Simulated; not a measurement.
# Re8Sc4, PBE: a self-consistent calculation at fixed positions

Program: an electronic-structure code (development build), plane waves with its own PAW datasets. The cell is a crystal's, with a point defect. It was generated, and needn't be a real material.

## Input

Lengths are in Å, energies in eV and positions fractional. Keys for the starting density, mixing and convergence are left out.

```yaml
crystal:
  lattice:
    - [5.409776, 0.041611, -0.049413]
    - [-2.668851, 4.632283, 0.024435]
    - [-0.080545, -0.00051, 8.578833]
  atoms:
    - { symbol: Re, position: [0.017045, 0.005208, 0.011471] }
    - { symbol: Re, position: [0.030352, 0.031071, 0.502955] }
    - { symbol: Sc, position: [0.352457, 0.651506, 0.076745] }
    - { symbol: Re, position: [0.639354, 0.350709, 0.580424] }
    - { symbol: Sc, position: [0.325269, 0.726265, 0.427788] }
    - { symbol: Sc, position: [0.65811, 0.31135, 0.941499] }
    - { symbol: Re, position: [0.820144, 0.663855, 0.257172] }
    - { symbol: Re, position: [0.133084, 0.798385, 0.722277] }
    - { symbol: Re, position: [0.367979, 0.200311, 0.237236] }
    - { symbol: Re, position: [0.184359, 0.345467, 0.770437] }
    - { symbol: Sc, position: [0.874424, 0.169367, 0.265728] }
    - { symbol: Re, position: [0.684882, 0.843017, 0.774395] }
kpoints:
  mp_grid: { grid: [4, 4, 2], shift: [0.0, 0.5, 0.5] }
magnetization:
  spin_polarized: false
scf:
  occupations: { method: fermi_dirac }
  lower_state_search: "off"
hamiltonian:
  pseudopotentials: { kind: paw }
  xc: pbe
basis:
  ecutwfc: 420
```

## Result

- Free energy: -95486.0496 eV per cell, -7957.1708 eV per atom (its zero depends on the PAW datasets)
- Energy extrapolated to zero smearing: -95485.8461 eV per cell
- Valence electrons: 164
- k-points at the start of the run: 16
- Spin: not polarised

Electrons near each atom are the smooth valence density's integral over a sphere (radii in Å: Re 1.40, Sc 1.40). The spheres may overlap, only waves up to 11 Å⁻¹ are summed, and the values aren't ionic charges.

| Atom | Electrons |
|---|---|
| Re 1 | 13.87 |
| Re 2 | 13.83 |
| Sc 3 | 9.63 |
| Re 4 | 13.20 |
| Sc 5 | 9.61 |
| Sc 6 | 9.57 |
| Re 7 | 13.83 |
| Re 8 | 13.80 |
| Re 9 | 13.90 |
| Re 10 | 13.73 |
| Sc 11 | 10.30 |
| Re 12 | 13.71 |

Long-wave Fourier components of the smooth valence density, as its integral over the cell times exp(-iG·r), in electrons:

| h k l | d, Å | Re | Im |
|---|---|---|---|
| 0 0 1 | 8.578 | -1.83 | 3.73 |
| 1 0 0 | 4.708 | 12.8 | -2.36 |
| 0 1 0 | 4.653 | 11.7 | -1.96 |
| 1 -1 0 | 4.645 | 22.2 | -7.81 |
| 0 0 2 | 4.289 | -17.9 | -2.95 |
| 1 0 -1 | 4.155 | -4.54 | -1.89 |
| 1 -1 -1 | 4.112 | 11.2 | 10.3 |
| 1 0 1 | 4.099 | 1.24 | 3.11 |
| 0 1 1 | 4.090 | -5.25 | -1.74 |
| 0 1 -1 | 4.090 | 4.42 | -0.27 |
| 1 -1 1 | 4.058 | -1.93 | 5.20 |
| 1 0 -2 | 3.196 | 2.59 | -3.34 |
| 1 -1 -2 | 3.176 | 6.75 | -0.26 |
| 0 1 2 | 3.154 | 5.15 | -1.74 |

This state isn't known to be the ground state.
